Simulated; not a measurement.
# Pr4Au2P4O2, PBE: a self-consistent calculation at fixed positions

Program: an electronic-structure code (development build), plane waves with its own PAW datasets. The cell is strained, with displaced atoms. It was generated, and needn't be a real material.

## Input

Lengths are in Å, energies in eV and positions fractional. Keys for the starting density, mixing and convergence are left out.

```yaml
crystal:
  lattice:
    - [0.037357, 4.234015, 0.032222]
    - [7.596085, -2.050576, -0.10136]
    - [-0.928343, 2.05078, -7.490325]
  atoms:
    - { symbol: Pr, position: [0.216727, 0.978792, 0.66716] }
    - { symbol: Pr, position: [0.835601, 0.010889, 0.307898] }
    - { symbol: Pr, position: [0.17985, 0.610578, 0.28989] }
    - { symbol: Pr, position: [0.868509, 0.336691, 0.717557] }
    - { symbol: Au, position: [0.362575, 0.701513, 0.907016] }
    - { symbol: Au, position: [0.642834, 0.28075, 0.123996] }
    - { symbol: P, position: [0.160924, 0.264389, 0.974267] }
    - { symbol: P, position: [0.805978, 0.747344, 0.046306] }
    - { symbol: P, position: [0.484694, 0.611715, 0.567541] }
    - { symbol: P, position: [0.425708, 0.330573, 0.476913] }
    - { symbol: O, position: [0.19594, 0.907887, 0.396714] }
    - { symbol: O, position: [0.758702, 0.081479, 0.608721] }
kpoints:
  mp_grid: { grid: [5, 3, 3], shift: [0.0, 0.5, 0.0] }
magnetization:
  spin_polarized: false
scf:
  occupations: { method: fermi_dirac }
  lower_state_search: "off"
hamiltonian:
  pseudopotentials: { kind: paw }
  xc: pbe
basis:
  ecutwfc: 420
```

## Result

- Free energy: -58205.2714 eV per cell, -4850.4393 eV per atom (its zero depends on the PAW datasets)
- Energy extrapolated to zero smearing: -58204.4665 eV per cell
- Valence electrons: 122
- k-points at the start of the run: 23
- Spin: not polarised

Electrons near each atom are the smooth valence density's integral over a sphere (radii in Å: Pr 1.40, Au 1.40, P 1.39, O 0.95). The spheres may overlap, only waves up to 11 Å⁻¹ are summed, and the values aren't ionic charges.

| Atom | Electrons |
|---|---|
| Pr 1 | 10.65 |
| Pr 2 | 10.59 |
| Pr 3 | 10.46 |
| Pr 4 | 10.74 |
| Au 5 | 18.01 |
| Au 6 | 18.03 |
| P 7 | 4.79 |
| P 8 | 4.80 |
| P 9 | 4.68 |
| P 10 | 4.75 |
| O 11 | 5.76 |
| O 12 | 5.82 |

Long-wave Fourier components of the smooth valence density, as its integral over the cell times exp(-iG·r), in electrons:

| h k l | d, Å | Re | Im |
|---|---|---|---|
| 0 1 0 | 7.565 | 3.18 | -2.80 |
| 0 0 1 | 7.516 | 3.78 | -2.50 |
| 0 1 -1 | 5.664 | -11.8 | 1.62 |
| 0 1 1 | 5.052 | -18.3 | 2.26 |
| 1 0 0 | 3.996 | -4.82 | -2.95 |
| 1 -1 1 | 3.935 | -14.7 | 1.74 |
| 1 -1 0 | 3.904 | -21.3 | 5.97 |
| 1 0 1 | 3.904 | -2.97 | 1.57 |
| 0 2 0 | 3.782 | -13.6 | -2.19 |
| 0 0 2 | 3.758 | -5.24 | -3.94 |
| 0 2 -1 | 3.545 | -29.7 | -1.43 |
| 0 1 -2 | 3.530 | 26.2 | 8.00 |
| 1 1 0 | 3.251 | 35.6 | 1.87 |
| 1 0 -1 | 3.244 | -19.4 | 2.50 |

This state isn't known to be the ground state.
